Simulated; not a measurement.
# Mo2Se4, PBE: a self-consistent calculation at fixed positions

Program: an electronic-structure code (development build), plane waves with its own PAW datasets. The cell is a known structure type with other elements put in, at an estimated volume. It was generated, and needn't be a real material.

## Input

Lengths are in Å, energies in eV and positions fractional. Keys for the starting density, mixing and convergence are left out.

```yaml
crystal:
  lattice:
    - [3.334587, 0.0, 0.0]
    - [-1.667294, 2.887841, 0.0]
    - [0.0, 0.0, 12.972646]
  atoms:
    - { symbol: Mo, position: [0.33333, 0.66667, 0.25] }
    - { symbol: Mo, position: [0.66666, 0.33333, 0.75] }
    - { symbol: Se, position: [0.33333, 0.66667, 0.629] }
    - { symbol: Se, position: [0.66666, 0.33333, 0.129] }
    - { symbol: Se, position: [0.33333, 0.66667, 0.871] }
    - { symbol: Se, position: [0.66667, 0.33334, 0.371] }
kpoints:
  mp_grid: { grid: [6, 6, 2], shift: [0.0, 0.0, 0.5] }
magnetization:
  spin_polarized: false
scf:
  occupations: { method: fermi_dirac, width: 0.0649 }
  lower_state_search: "off"
hamiltonian:
  pseudopotentials: { kind: paw }
  xc: pbe
total_charge: -2
basis:
  ecutwfc: 420
```

## Result

- Free energy: -31765.3898 eV per cell, -5294.2316 eV per atom (its zero depends on the PAW datasets)
- Energy extrapolated to zero smearing: -31765.3342 eV per cell
- Valence electrons: 94
- k-points at the start of the run: 7
- Spin: not polarised

Electrons near each atom are the smooth valence density's integral over a sphere (radii in Å: Mo 1.40, Se 1.40). The spheres may overlap, only waves up to 11 Å⁻¹ are summed, and the values aren't ionic charges.

| Atom | Electrons |
|---|---|
| Mo 1 | 13.21 |
| Mo 2 | 13.21 |
| Se 3 | 15.44 |
| Se 4 | 15.44 |
| Se 5 | 15.44 |
| Se 6 | 15.44 |

Long-wave Fourier components of the smooth valence density, as its integral over the cell times exp(-iG·r), in electrons:

| h k l | d, Å | Re | Im |
|---|---|---|---|
| 0 0 2 | 6.486 | -27.2 | 0.00 |
| 0 0 4 | 3.243 | -28.6 | 0.00 |
| 0 1 0 | 2.888 | -28.8 | 0.00 |
| 1 0 0 | 2.888 | -28.8 | 0.00 |
| 1 -1 0 | 2.888 | -28.8 | 0.00 |
| 1 0 1 | 2.819 | 13.7 | 0.00 |
| 1 0 -1 | 2.819 | -13.7 | 0.00 |
| 1 -1 1 | 2.819 | -13.7 | 0.00 |
| 1 -1 -1 | 2.819 | 13.7 | 0.00 |
| 0 1 1 | 2.819 | -13.7 | 0.00 |
| 0 1 -1 | 2.819 | 13.7 | 0.00 |
| 1 0 2 | 2.638 | 7.64 | 0.00 |
| 1 0 -2 | 2.638 | 7.64 | 0.00 |
| 1 -1 2 | 2.638 | 7.64 | 0.00 |

This state isn't known to be the ground state.
